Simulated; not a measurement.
# BiRb2NaF6, HSE06: a self-consistent calculation at fixed positions

Program: an electronic-structure code (development build), plane waves with its own PAW datasets. The cell is strained, with displaced atoms. It was generated, and needn't be a real material.

## Input

Lengths are in Å, energies in eV and positions fractional. Keys for the starting density, mixing and convergence are left out.

```yaml
crystal:
  lattice:
    - [0.011665, 4.445101, 4.388423]
    - [4.344425, -0.002391, 4.402478]
    - [4.283725, 4.398457, 0.058309]
  atoms:
    - { symbol: Bi, position: [0.001347, 0.019761, 0.984372] }
    - { symbol: Rb, position: [0.254193, 0.250739, 0.288771] }
    - { symbol: Rb, position: [0.761767, 0.749606, 0.727214] }
    - { symbol: Na, position: [0.481348, 0.514578, 0.529435] }
    - { symbol: F, position: [0.741142, 0.241605, 0.236074] }
    - { symbol: F, position: [0.231395, 0.75212, 0.261628] }
    - { symbol: F, position: [0.258063, 0.751349, 0.754771] }
    - { symbol: F, position: [0.758232, 0.243453, 0.752364] }
    - { symbol: F, position: [0.251193, 0.225728, 0.774927] }
    - { symbol: F, position: [0.775504, 0.737763, 0.262891] }
kpoints:
  mp_grid: { grid: [2, 2, 2], shift: [0, 0, 0] }
magnetization:
  spin_polarized: false
scf:
  occupations: { method: fermi_dirac, width: 0.0284 }
hamiltonian:
  pseudopotentials: { kind: paw }
  xc: hse06
basis:
  ecutwfc: 420
```

## Result

The hybrid ran on the mesh above. Its free energy and density were then corrected to a 4×4×4 mesh, by adding the change that a PBE run showed between the two meshes.

- Free energy: -25283.6282 eV per cell, -2528.3628 eV per atom (its zero depends on the PAW datasets)
- Valence electrons: 84
- k-points at the start of the run: 8
- Spin: not polarised

Electrons near each atom are the smooth valence density's integral over a sphere (radii in Å: Bi 1.40, Rb 1.40, Na 1.40, F 0.96). The spheres may overlap, only waves up to 11 Å⁻¹ are summed, and the values aren't ionic charges.

| Atom | Electrons |
|---|---|
| Bi 1 | 13.07 |
| Rb 2 | 7.47 |
| Rb 3 | 7.47 |
| Na 4 | 8.62 |
| F 5 | 6.79 |
| F 6 | 6.75 |
| F 7 | 6.79 |
| F 8 | 6.78 |
| F 9 | 6.81 |
| F 10 | 6.76 |

Long-wave Fourier components of the smooth valence density, as its integral over the cell times exp(-iG·r), in electrons:

| h k l | d, Å | Re | Im |
|---|---|---|---|
| 0 1 0 | 5.071 | 4.65 | -0.47 |
| 1 1 1 | 5.066 | 9.09 | 0.71 |
| 1 0 0 | 5.047 | 5.26 | -1.06 |
| 0 0 1 | 4.976 | 1.90 | 2.55 |
| 1 0 1 | 4.423 | 18.8 | -0.42 |
| 1 1 0 | 4.366 | 18.9 | -0.05 |
| 0 1 1 | 4.308 | 18.9 | -2.78 |
| 2 1 1 | 3.123 | 12.3 | 0.22 |
| 1 -1 0 | 3.103 | 11.9 | -0.33 |
| 1 2 1 | 3.092 | 12.0 | -4.77 |
| 0 1 -1 | 3.091 | 12.2 | -4.08 |
| 1 1 2 | 3.068 | 11.1 | -5.73 |
| 1 0 -1 | 3.041 | 11.4 | 1.92 |
| 2 0 1 | 2.669 | -0.39 | -0.33 |

This state isn't known to be the ground state.
